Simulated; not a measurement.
# Ni2C2O6, a composed functional: a self-consistent calculation at fixed positions

Program: an electronic-structure code (development build), plane waves with its own PAW datasets. The cell is strained, with displaced atoms. It was generated, and needn't be a real material.

## Input

Lengths are in Å, energies in eV and positions fractional. Keys for the starting density, mixing and convergence are left out.

```yaml
crystal:
  lattice:
    - [2.249469, 3.897296, 0.000403]
    - [-2.260236, 3.903513, -0.002942]
    - [-2.253077, 1.301675, 4.79236]
  atoms:
    - { symbol: Ni, position: [0.011528, 0.994336, 0.973072] }
    - { symbol: Ni, position: [0.50711, 0.973082, 0.511783] }
    - { symbol: C, position: [0.244605, 0.522503, 0.73097] }
    - { symbol: C, position: [0.747099, 0.507146, 0.257508] }
    - { symbol: O, position: [0.518923, 0.249415, 0.754652] }
    - { symbol: O, position: [0.246105, 0.780006, 0.754196] }
    - { symbol: O, position: [0.983514, 0.504879, 0.748307] }
    - { symbol: O, position: [0.480929, 0.761027, 0.250163] }
    - { symbol: O, position: [0.75851, 0.187079, 0.246594] }
    - { symbol: O, position: [0.029941, 0.511124, 0.239561] }
kpoints:
  mp_grid: { grid: [5, 5, 4], shift: [0.0, 0.0, 0.5] }
magnetization:
  spin_polarized: false
scf:
  occupations: { method: gaussian, width: 0.1991 }
  lower_state_search: "off"
hamiltonian:
  pseudopotentials: { kind: paw }
  xc: { exchange: { rpw86: 0.16, b88: 0.84 }, correlation: vwn5 }
basis:
  ecutwfc: 420
```

## Result

- Free energy: -15733.8077 eV per cell, -1573.3808 eV per atom (its zero depends on the PAW datasets)
- Energy extrapolated to zero smearing: -15733.7156 eV per cell
- Valence electrons: 80
- k-points at the start of the run: 50
- Spin: not polarised

Electrons near each atom are the smooth valence density's integral over a sphere (radii in Å: Ni 1.38, C 1.06, O 0.95). The spheres may overlap, only waves up to 11 Å⁻¹ are summed, and the values aren't ionic charges.

| Atom | Electrons |
|---|---|
| Ni 1 | 18.03 |
| Ni 2 | 17.74 |
| C 3 | 7.00 |
| C 4 | 6.10 |
| O 5 | 6.19 |
| O 6 | 6.18 |
| O 7 | 6.15 |
| O 8 | 6.22 |
| O 9 | 5.81 |
| O 10 | 6.01 |

Long-wave Fourier components of the smooth valence density, as the integral over the cell of the density times exp(-iG·r), in electrons:

| h k l | d, Å | Re | Im |
|---|---|---|---|
| 0 0 1 | 4.795 | 0.03 | 3.80 |
| 0 1 1 | 3.771 | 0.34 | 0.14 |
| 1 1 0 | 3.765 | 0.94 | -0.60 |
| 1 0 0 | 3.765 | 0.35 | -0.82 |
| 0 1 0 | 3.437 | 17.3 | 4.06 |
| 1 1 1 | 3.428 | 18.3 | 3.34 |
| 1 0 -1 | 3.427 | 16.7 | -2.94 |
| 1 0 1 | 2.645 | 34.8 | -0.19 |
| 1 1 -1 | 2.645 | 33.1 | -0.55 |
| 0 1 2 | 2.644 | 33.4 | 4.78 |
| 0 0 2 | 2.397 | -2.46 | 1.69 |
| 0 1 -1 | 2.319 | -0.13 | -3.55 |
| 1 1 2 | 2.314 | -0.65 | 3.14 |
| 1 0 -2 | 2.314 | -0.89 | -4.82 |

This state isn't known to be the ground state. Spin polarisation was switched off, and a magnetic state may lie much lower.
